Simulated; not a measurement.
# Bi2Se2Te, PBE: a self-consistent calculation at fixed positions

Program: an electronic-structure code (development build), plane waves with its own PAW datasets. The cell matches entry 9004849 of the Crystallography Open Database, at 0.973 times its volume per atom.

## Input

Lengths are in Å, energies in eV and positions fractional. Keys for the starting density, mixing and convergence are left out.

```yaml
crystal:
  lattice:
    - [4.144919, 0.0, 0.0]
    - [-2.07246, 3.589611, 0.0]
    - [-2.07246, 1.196537, 9.623912]
  atoms:
    - { symbol: Bi, position: [0.39806, 0.60194, 0.19418] }
    - { symbol: Bi, position: [0.60194, 0.39806, 0.80582] }
    - { symbol: Se, position: [0.2116, 0.7884, 0.6348] }
    - { symbol: Se, position: [0.7884, 0.2116, 0.3652] }
    - { symbol: Te, position: [0.0, 0.0, 0.0] }
kpoints:
  mp_grid: { grid: [5, 5, 2], shift: [0.0, 0.0, 0.0] }
magnetization:
  spin_polarized: false
scf:
  occupations: { method: fermi_dirac }
  lower_state_search: "off"
hamiltonian:
  pseudopotentials: { kind: paw }
  xc: pbe
basis:
  ecutwfc: 420
```

## Result

- Free energy: -42712.1212 eV per cell, -8542.4242 eV per atom (its zero depends on the PAW datasets)
- Energy extrapolated to zero smearing: -42712.1192 eV per cell
- Valence electrons: 78
- k-points at the start of the run: 18
- Spin: not polarised

Electrons near each atom are the smooth valence density's integral over a sphere (radii in Å: Bi 1.40, Se 1.40, Te 1.40). The spheres may overlap, only waves up to 11 Å⁻¹ are summed, and the values aren't ionic charges.

| Atom | Electrons |
|---|---|
| Bi 1 | 12.74 |
| Bi 2 | 12.74 |
| Se 3 | 14.86 |
| Se 4 | 14.86 |
| Te 5 | 14.27 |

Long-wave Fourier components of the smooth valence density, as its integral over the cell times exp(-iG·r), in electrons:

| h k l | d, Å | Re | Im |
|---|---|---|---|
| 0 0 1 | 9.624 | 4.22 | 0.00 |
| 0 0 2 | 4.812 | -7.81 | 0.00 |
| 1 0 0 | 3.562 | 1.70 | 0.00 |
| 0 1 0 | 3.562 | 1.70 | 0.00 |
| 1 -1 -1 | 3.562 | 1.70 | 0.00 |
| 0 1 1 | 3.483 | -5.32 | 0.00 |
| 1 0 -1 | 3.483 | -5.32 | 0.00 |
| 1 -1 0 | 3.483 | -5.32 | 0.00 |
| 1 0 1 | 3.214 | 8.84 | 0.00 |
| 1 -1 -2 | 3.214 | 8.83 | 0.00 |
| 0 1 -1 | 3.214 | 8.84 | 0.00 |
| 0 0 3 | 3.208 | 14.1 | 0.00 |
| 0 1 2 | 3.049 | 46.0 | 0.00 |
| 1 0 -2 | 3.049 | 46.0 | 0.00 |

This state isn't known to be the ground state.
